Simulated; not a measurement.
# Co2LiO6Ag3, r2SCAN: a self-consistent calculation at fixed positions

Program: an electronic-structure code (development build), plane waves with its own PAW datasets. The cell is a known structure type with other elements put in, then strained and with its atoms displaced. It was generated, and needn't be a real material.

## Input

Lengths are in Å, energies in eV and positions fractional. Keys for the starting density, mixing and convergence are left out.

```yaml
crystal:
  lattice:
    - [2.57832, 4.464838, -0.002059]
    - [2.570288, -4.460193, -0.016009]
    - [1.763454, -0.008129, -6.225849]
  atoms:
    - { symbol: Co, position: [0.314855, 0.653604, 0.010089] }
    - { symbol: Co, position: [0.671614, 0.336243, 0.99506] }
    - { symbol: Li, position: [0.997206, 0.987424, 0.99804] }
    - { symbol: O, position: [0.374265, 0.390817, 0.852268] }
    - { symbol: O, position: [0.617399, 0.614168, 0.151387] }
    - { symbol: O, position: [0.72399, 0.055093, 0.836805] }
    - { symbol: O, position: [0.924464, 0.279624, 0.176417] }
    - { symbol: O, position: [0.276819, 0.930485, 0.170121] }
    - { symbol: O, position: [0.059384, 0.724503, 0.840492] }
    - { symbol: Ag, position: [0.820853, 0.182929, 0.509397] }
    - { symbol: Ag, position: [0.174936, 0.829242, 0.51313] }
    - { symbol: Ag, position: [0.500723, 0.507487, 0.498813] }
kpoints:
  mp_grid: { grid: [4, 4, 3], shift: [0.0, 0.0, 0.5] }
magnetization:
  spin_polarized: false
scf:
  occupations: { method: cold, width: 0.0536 }
  lower_state_search: "off"
hamiltonian:
  pseudopotentials: { kind: paw }
  xc: r2scan
basis:
  ecutwfc: 500
```

## Result

- Free energy: -36685.6140 eV per cell, -3057.1345 eV per atom (its zero depends on the PAW datasets)
- Energy extrapolated to zero smearing: -36685.6138 eV per cell
- Valence electrons: 130
- k-points at the start of the run: 26
- Spin: not polarised

Electrons near each atom are the smooth valence density's integral over a sphere (radii in Å: Co 1.39, Li 1.40, O 0.95, Ag 1.40). The spheres may overlap, only waves up to 11 Å⁻¹ are summed, and the values aren't ionic charges.

| Atom | Electrons |
|---|---|
| Co 1 | 17.23 |
| Co 2 | 17.09 |
| Li 3 | 4.03 |
| O 4 | 5.60 |
| O 5 | 5.60 |
| O 6 | 5.60 |
| O 7 | 5.61 |
| O 8 | 5.59 |
| O 9 | 5.64 |
| Ag 10 | 18.14 |
| Ag 11 | 18.10 |
| Ag 12 | 17.98 |

Long-wave Fourier components of the smooth valence density, as its integral over the cell times exp(-iG·r), in electrons:

| h k l | d, Å | Re | Im |
|---|---|---|---|
| 0 0 1 | 6.220 | 0.58 | 1.31 |
| 1 -1 0 | 4.463 | -16.9 | -0.29 |
| 1 0 0 | 4.333 | -11.7 | 0.05 |
| 0 1 0 | 4.323 | -15.0 | 0.48 |
| 1 0 1 | 4.039 | -8.99 | 0.75 |
| 0 1 1 | 4.038 | -11.1 | 1.66 |
| 1 -1 -1 | 3.631 | -9.08 | 0.08 |
| 1 -1 1 | 3.620 | -7.60 | -0.18 |
| 1 0 -1 | 3.212 | -7.81 | -1.85 |
| 0 1 -1 | 3.204 | -11.7 | -1.26 |
| 0 0 2 | 3.110 | 53.5 | -3.46 |
| 0 1 2 | 2.877 | -10.7 | -0.95 |
| 1 0 2 | 2.874 | -12.8 | -1.09 |
| 1 -1 -2 | 2.555 | -10.9 | -3.66 |

This state isn't known to be the ground state.
